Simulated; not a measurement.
# Yb2Sb4Cu2, PBE: a self-consistent calculation at fixed positions

Program: an electronic-structure code (development build), plane waves with its own PAW datasets. The cell is a known structure type with other elements put in, then strained and with its atoms displaced. It was generated, and needn't be a real material.

## Input

Lengths are in Å, energies in eV and positions fractional. Keys for the starting density, mixing and convergence are left out.

```yaml
crystal:
  lattice:
    - [4.180888, 0.010505, 0.018519]
    - [0.010505, 4.13528, 0.008047]
    - [0.04695, 0.020401, 10.640181]
  atoms:
    - { symbol: Yb, position: [0.237424, 0.244795, 0.238284] }
    - { symbol: Yb, position: [0.776818, 0.7244, 0.767066] }
    - { symbol: Sb, position: [0.747224, 0.246958, 0.006278] }
    - { symbol: Sb, position: [0.275075, 0.766273, 0.994581] }
    - { symbol: Sb, position: [0.706249, 0.761132, 0.325976] }
    - { symbol: Sb, position: [0.232227, 0.264948, 0.657121] }
    - { symbol: Cu, position: [0.754834, 0.235329, 0.504239] }
    - { symbol: Cu, position: [0.262366, 0.742698, 0.50858] }
kpoints:
  mp_grid: { grid: [4, 4, 2], shift: [0.0, 0.5, 0.0] }
magnetization:
  spin_polarized: false
scf:
  occupations: { method: fermi_dirac }
  lower_state_search: "off"
hamiltonian:
  pseudopotentials: { kind: paw }
  xc: pbe
basis:
  ecutwfc: 420
```

## Result

- Free energy: -66781.7563 eV per cell, -8347.7195 eV per atom (its zero depends on the PAW datasets)
- Energy extrapolated to zero smearing: -66781.6153 eV per cell
- Valence electrons: 146
- k-points at the start of the run: 16
- Spin: not polarised

Electrons near each atom are the smooth valence density's integral over a sphere (radii in Å: Yb 1.40, Sb 1.40, Cu 1.40). The spheres may overlap, only waves up to 11 Å⁻¹ are summed, and the values aren't ionic charges.

| Atom | Electrons |
|---|---|
| Yb 1 | 22.04 |
| Yb 2 | 22.02 |
| Sb 3 | 13.20 |
| Sb 4 | 13.21 |
| Sb 5 | 13.22 |
| Sb 6 | 13.33 |
| Cu 7 | 18.43 |
| Cu 8 | 18.47 |

Long-wave Fourier components of the smooth valence density, as its integral over the cell times exp(-iG·r), in electrons:

| h k l | d, Å | Re | Im |
|---|---|---|---|
| 0 0 1 | 10.640 | -18.8 | 0.57 |
| 0 0 2 | 5.320 | 6.17 | -2.82 |
| 1 0 0 | 4.181 | 0.27 | -0.39 |
| 0 1 0 | 4.135 | -0.62 | -0.21 |
| 1 0 1 | 3.903 | -17.6 | 6.96 |
| 1 0 -1 | 3.880 | 17.6 | -3.36 |
| 0 1 1 | 3.859 | -19.3 | -3.60 |
| 0 1 -1 | 3.849 | 20.2 | 6.53 |
| 0 0 3 | 3.547 | -0.74 | 7.34 |
| 1 0 2 | 3.301 | -27.4 | -3.66 |
| 1 0 -2 | 3.273 | 16.3 | 1.72 |
| 0 1 2 | 3.271 | -19.2 | -0.65 |
| 0 1 -2 | 3.259 | 27.1 | -2.14 |
| 1 1 0 | 2.947 | -3.54 | -5.14 |

This state isn't known to be the ground state.
